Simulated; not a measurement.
# Ta2O7K2Sr, r2SCAN: a self-consistent calculation at fixed positions

Program: an electronic-structure code (development build), plane waves with its own PAW datasets. The cell matches entry 7221278 of the Crystallography Open Database, at 1.036 times its volume per atom.

## Input

Lengths are in Å, energies in eV and positions fractional. Keys for the starting density, mixing and convergence are left out.

```yaml
crystal:
  lattice:
    - [0.0, 4.032969, 0.0]
    - [4.032969, 0.0, 0.0]
    - [2.016484, 2.016484, -11.021404]
  atoms:
    - { symbol: Ta, position: [0.40372, 0.40372, 0.19256] }
    - { symbol: Ta, position: [0.59628, 0.59628, 0.80744] }
    - { symbol: O, position: [0.6798, 0.6798, 0.6404] }
    - { symbol: O, position: [0.3202, 0.3202, 0.3596] }
    - { symbol: O, position: [0.5, 0.5, 0.0] }
    - { symbol: O, position: [0.0862, 0.5862, 0.8276] }
    - { symbol: O, position: [0.5862, 0.0862, 0.8276] }
    - { symbol: O, position: [0.9138, 0.4138, 0.1724] }
    - { symbol: O, position: [0.4138, 0.9138, 0.1724] }
    - { symbol: K, position: [0.1934, 0.1934, 0.6132] }
    - { symbol: K, position: [0.8066, 0.8066, 0.3868] }
    - { symbol: Sr, position: [0.0, 0.0, 0.0] }
kpoints:
  mp_grid: { grid: [5, 5, 2], shift: [0.0, 0.0, 0.0] }
magnetization:
  spin_polarized: false
scf:
  occupations: { method: fermi_dirac }
  lower_state_search: "off"
hamiltonian:
  pseudopotentials: { kind: paw }
  xc: r2scan
basis:
  ecutwfc: 500
```

## Result

- Free energy: -30526.5461 eV per cell, -2543.8788 eV per atom (its zero depends on the PAW datasets)
- Energy extrapolated to zero smearing: -30526.5461 eV per cell
- Valence electrons: 96
- k-points at the start of the run: 18
- Spin: not polarised

Electrons near each atom are the smooth valence density's integral over a sphere (radii in Å: Ta 1.40, O 0.95, K 1.40, Sr 1.40). The spheres may overlap, only waves up to 11 Å⁻¹ are summed, and the values aren't ionic charges.

| Atom | Electrons |
|---|---|
| Ta 1 | 11.80 |
| Ta 2 | 11.80 |
| O 3 | 5.75 |
| O 4 | 5.75 |
| O 5 | 5.76 |
| O 6 | 5.80 |
| O 7 | 5.80 |
| O 8 | 5.80 |
| O 9 | 5.80 |
| K 10 | 7.85 |
| K 11 | 7.85 |
| Sr 12 | 8.01 |

Long-wave Fourier components of the smooth valence density, as its integral over the cell times exp(-iG·r), in electrons:

| h k l | d, Å | Re | Im |
|---|---|---|---|
| 0 0 1 | 11.021 | 14.5 | 0.00 |
| 0 0 2 | 5.511 | -14.6 | 0.00 |
| 0 1 0 | 3.967 | -12.9 | 0.00 |
| 0 1 1 | 3.967 | -12.9 | 0.00 |
| 1 0 0 | 3.967 | -12.9 | 0.00 |
| 1 0 1 | 3.967 | -12.9 | 0.00 |
| 0 0 3 | 3.674 | -7.53 | 0.00 |
| 0 1 2 | 3.535 | 3.78 | 0.00 |
| 1 0 2 | 3.535 | 3.78 | 0.00 |
| 0 1 -1 | 3.535 | 3.78 | 0.00 |
| 1 0 -1 | 3.535 | 3.78 | 0.00 |
| 0 1 3 | 2.976 | 15.0 | 0.00 |
| 0 1 -2 | 2.976 | 15.0 | 0.00 |
| 1 0 3 | 2.976 | 15.0 | 0.00 |

This state isn't known to be the ground state.
